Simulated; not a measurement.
# Ni4Hf2, r2SCAN: a self-consistent calculation at fixed positions

Program: an electronic-structure code (development build), plane waves with its own PAW datasets. The cell is a known structure type with other elements put in, at an estimated volume. It was generated, and needn't be a real material.

## Input

Lengths are in Å, energies in eV and positions fractional. Keys for the starting density, mixing and convergence are left out.

```yaml
crystal:
  lattice:
    - [0.0, 3.387355, 3.387355]
    - [3.387355, 0.0, 3.387355]
    - [3.387355, 3.387355, 0.0]
  atoms:
    - { symbol: Ni, position: [0.625, 0.625, 0.625] }
    - { symbol: Ni, position: [0.125, 0.625, 0.625] }
    - { symbol: Ni, position: [0.625, 0.625, 0.125] }
    - { symbol: Ni, position: [0.625, 0.125, 0.625] }
    - { symbol: Hf, position: [0.0, 0.0, 0.0] }
    - { symbol: Hf, position: [0.25, 0.25, 0.25] }
kpoints:
  mp_grid: { grid: [5, 5, 5], shift: [0.0, 0.0, 0.0] }
magnetization:
  spin_polarized: false
scf:
  occupations: { method: methfessel_paxton, width: 0.1638 }
  lower_state_search: "off"
hamiltonian:
  pseudopotentials: { kind: paw }
  xc: r2scan
basis:
  ecutwfc: 500
```

## Result

- Free energy: -54849.9469 eV per cell, -9141.6578 eV per atom (its zero depends on the PAW datasets)
- Energy extrapolated to zero smearing: -54849.9444 eV per cell
- Valence electrons: 124
- k-points at the start of the run: 10
- Spin: not polarised

Electrons near each atom are the smooth valence density's integral over a sphere (radii in Å: Ni 1.38, Hf 1.40). The spheres may overlap, only waves up to 11 Å⁻¹ are summed, and the values aren't ionic charges.

| Atom | Electrons |
|---|---|
| Ni 1 | 18.24 |
| Ni 2 | 18.24 |
| Ni 3 | 18.24 |
| Ni 4 | 18.24 |
| Hf 5 | 24.18 |
| Hf 6 | 24.18 |

Long-wave Fourier components of the smooth valence density, as its integral over the cell times exp(-iG·r), in electrons:

| h k l | d, Å | Re | Im |
|---|---|---|---|
| 0 0 1 | 3.911 | -1.33 | 1.33 |
| 0 1 0 | 3.911 | -1.33 | 1.33 |
| 1 0 0 | 3.911 | -1.33 | 1.33 |
| 1 1 1 | 3.911 | -1.33 | -1.33 |
| 1 2 1 | 2.395 | 29.1 | 0.00 |
| 2 1 1 | 2.395 | 29.1 | 0.00 |
| 0 1 -1 | 2.395 | 29.1 | 0.00 |
| 1 0 -1 | 2.395 | 29.1 | 0.00 |
| 1 1 2 | 2.395 | 29.1 | 0.00 |
| 1 -1 0 | 2.395 | 29.1 | 0.00 |
| 0 1 2 | 2.043 | 27.5 | 27.5 |
| 0 2 1 | 2.043 | 27.5 | 27.5 |
| 1 0 2 | 2.043 | 27.5 | 27.5 |
| 1 1 -1 | 2.043 | 27.5 | -27.5 |

This state isn't known to be the ground state.
